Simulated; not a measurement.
# Be2Sm2Cs2S6, PBE: a self-consistent calculation at fixed positions

Program: an electronic-structure code (development build), plane waves with its own PAW datasets. The cell is a known structure type with other elements put in, then strained and with its atoms displaced. It was generated, and needn't be a real material.

## Input

Lengths are in Å, energies in eV and positions fractional. Keys for the starting density, mixing and convergence are left out.

```yaml
crystal:
  lattice:
    - [4.056209, -0.037155, -0.050457]
    - [2.09675, -7.107462, -0.085278]
    - [0.130868, -0.0843, -10.30179]
  atoms:
    - { symbol: Be, position: [0.389342, 0.118594, 0.755234] }
    - { symbol: Be, position: [0.49814, 0.912062, 0.23259] }
    - { symbol: Sm, position: [0.968008, 0.990153, 0.998234] }
    - { symbol: Sm, position: [0.943718, 0.009492, 0.491775] }
    - { symbol: Cs, position: [0.797065, 0.496777, 0.733611] }
    - { symbol: Cs, position: [0.299146, 0.495363, 0.254295] }
    - { symbol: S, position: [0.403217, 0.216455, 0.961887] }
    - { symbol: S, position: [0.645186, 0.766456, 0.451589] }
    - { symbol: S, position: [0.575192, 0.743866, 0.044471] }
    - { symbol: S, position: [0.336067, 0.258155, 0.53101] }
    - { symbol: S, position: [0.052696, 0.864362, 0.764356] }
    - { symbol: S, position: [0.947378, 0.083375, 0.274014] }
kpoints:
  mp_grid: { grid: [5, 3, 2], shift: [0.5, 0.5, 0.0] }
magnetization:
  spin_polarized: false
scf:
  occupations: { method: fermi_dirac }
  lower_state_search: "off"
hamiltonian:
  pseudopotentials: { kind: paw }
  xc: pbe
basis:
  ecutwfc: 420
```

## Result

- Free energy: -33432.9995 eV per cell, -2786.0833 eV per atom (its zero depends on the PAW datasets)
- Energy extrapolated to zero smearing: -33432.2363 eV per cell
- Valence electrons: 90
- k-points at the start of the run: 16
- Spin: not polarised

Electrons near each atom are the smooth valence density's integral over a sphere (radii in Å: Be 1.31, Sm 1.40, Cs 1.40, S 1.32). The spheres may overlap, only waves up to 11 Å⁻¹ are summed, and the values aren't ionic charges.

| Atom | Electrons |
|---|---|
| Be 1 | 1.38 |
| Be 2 | 1.58 |
| Sm 3 | 13.90 |
| Sm 4 | 14.00 |
| Cs 5 | 6.72 |
| Cs 6 | 6.72 |
| S 7 | 5.43 |
| S 8 | 5.37 |
| S 9 | 5.36 |
| S 10 | 5.33 |
| S 11 | 5.29 |
| S 12 | 5.54 |

Long-wave Fourier components of the smooth valence density, as its integral over the cell times exp(-iG·r), in electrons:

| h k l | d, Å | Re | Im |
|---|---|---|---|
| 0 0 1 | 10.298 | -1.16 | -1.41 |
| 0 1 0 | 7.087 | 25.1 | 0.97 |
| 0 1 1 | 5.883 | 1.58 | 1.06 |
| 0 1 -1 | 5.794 | 0.93 | 4.06 |
| 0 0 2 | 5.149 | 18.2 | 3.32 |
| 0 1 2 | 4.198 | 26.0 | 3.21 |
| 0 1 -2 | 4.134 | 24.9 | -5.54 |
| 1 1 0 | 3.918 | 15.4 | 5.92 |
| 1 0 0 | 3.879 | 15.4 | 4.66 |
| 1 1 1 | 3.697 | 4.61 | -3.77 |
| 1 0 1 | 3.654 | -4.67 | 0.51 |
| 1 1 -1 | 3.627 | -1.19 | 2.33 |
| 1 0 -1 | 3.607 | 0.76 | -4.89 |
| 0 2 0 | 3.544 | 16.3 | 0.27 |

This state isn't known to be the ground state.
